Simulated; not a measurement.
# NaF11Sc2Pd, PBE: a self-consistent calculation at fixed positions

Program: an electronic-structure code (development build), plane waves with its own PAW datasets. The cell is a known structure type with other elements put in, then strained and with its atoms displaced. It was generated, and needn't be a real material.

## Input

Lengths are in Å, energies in eV and positions fractional. Keys for the starting density, mixing and convergence are left out.

```yaml
crystal:
  lattice:
    - [5.532626, -2.05965, 5.01548]
    - [-0.891472, 5.732102, 0.059451]
    - [-1.991563, -1.875216, 4.966191]
  atoms:
    - { symbol: Na, position: [0.009148, 0.000566, 0.993631] }
    - { symbol: F, position: [0.34923, 0.736245, 0.256461] }
    - { symbol: F, position: [0.658691, 0.26006, 0.739988] }
    - { symbol: F, position: [0.517392, 0.51103, 0.494257] }
    - { symbol: F, position: [0.708211, 0.20724, 0.220288] }
    - { symbol: F, position: [0.309926, 0.808265, 0.776287] }
    - { symbol: Sc, position: [0.224092, 0.504415, 0.508711] }
    - { symbol: Sc, position: [0.77539, 0.505686, 0.493272] }
    - { symbol: Pd, position: [0.496983, 0.007953, 0.006058] }
    - { symbol: F, position: [0.00816, 0.33931, 0.314367] }
    - { symbol: F, position: [0.998589, 0.656012, 0.67252] }
    - { symbol: F, position: [0.300996, 0.22435, 0.211036] }
    - { symbol: F, position: [0.699326, 0.793234, 0.802816] }
    - { symbol: F, position: [0.110805, 0.25985, 0.730408] }
    - { symbol: F, position: [0.899084, 0.736438, 0.262933] }
kpoints:
  mp_grid: { grid: [3, 4, 4], shift: [0.5, 0.5, 0.5] }
magnetization:
  spin_polarized: false
scf:
  occupations: { method: fermi_dirac }
  lower_state_search: "off"
hamiltonian:
  pseudopotentials: { kind: paw }
  xc: pbe
basis:
  ecutwfc: 420
```

## Result

- Free energy: -21633.4702 eV per cell, -1442.2313 eV per atom (its zero depends on the PAW datasets)
- Energy extrapolated to zero smearing: -21633.4057 eV per cell
- Valence electrons: 126
- k-points at the start of the run: 24
- Spin: not polarised

Electrons near each atom are the smooth valence density's integral over a sphere (radii in Å: Na 1.40, F 0.96, Sc 1.40, Pd 1.40). The spheres may overlap, only waves up to 11 Å⁻¹ are summed, and the values aren't ionic charges.

| Atom | Electrons |
|---|---|
| Na 1 | 8.43 |
| F 2 | 6.69 |
| F 3 | 6.67 |
| F 4 | 6.70 |
| F 5 | 6.62 |
| F 6 | 6.63 |
| Sc 7 | 10.30 |
| Sc 8 | 10.38 |
| Pd 9 | 16.83 |
| F 10 | 6.70 |
| F 11 | 6.73 |
| F 12 | 6.64 |
| F 13 | 6.62 |
| F 14 | 6.73 |
| F 15 | 6.73 |

Long-wave Fourier components of the smooth valence density, as its integral over the cell times exp(-iG·r), in electrons:

| h k l | d, Å | Re | Im |
|---|---|---|---|
| 1 0 0 | 6.773 | -3.29 | -0.19 |
| 0 1 0 | 5.349 | -3.19 | -0.26 |
| 0 0 1 | 5.138 | -2.58 | -0.79 |
| 1 0 1 | 5.001 | -13.1 | -0.33 |
| 1 -1 0 | 4.967 | -14.4 | -0.76 |
| 1 -1 1 | 4.527 | -6.87 | -0.40 |
| 0 1 -1 | 3.986 | 53.9 | -2.60 |
| 1 1 0 | 3.702 | -9.19 | -1.33 |
| 2 -1 1 | 3.574 | 1.76 | -0.57 |
| 1 0 -1 | 3.549 | -7.61 | -0.74 |
| 0 1 1 | 3.476 | 36.1 | 0.15 |
| 2 0 1 | 3.416 | 38.6 | 0.34 |
| 2 0 0 | 3.386 | 3.78 | -1.05 |
| 2 -1 0 | 3.339 | 37.3 | -0.24 |

This state isn't known to be the ground state.
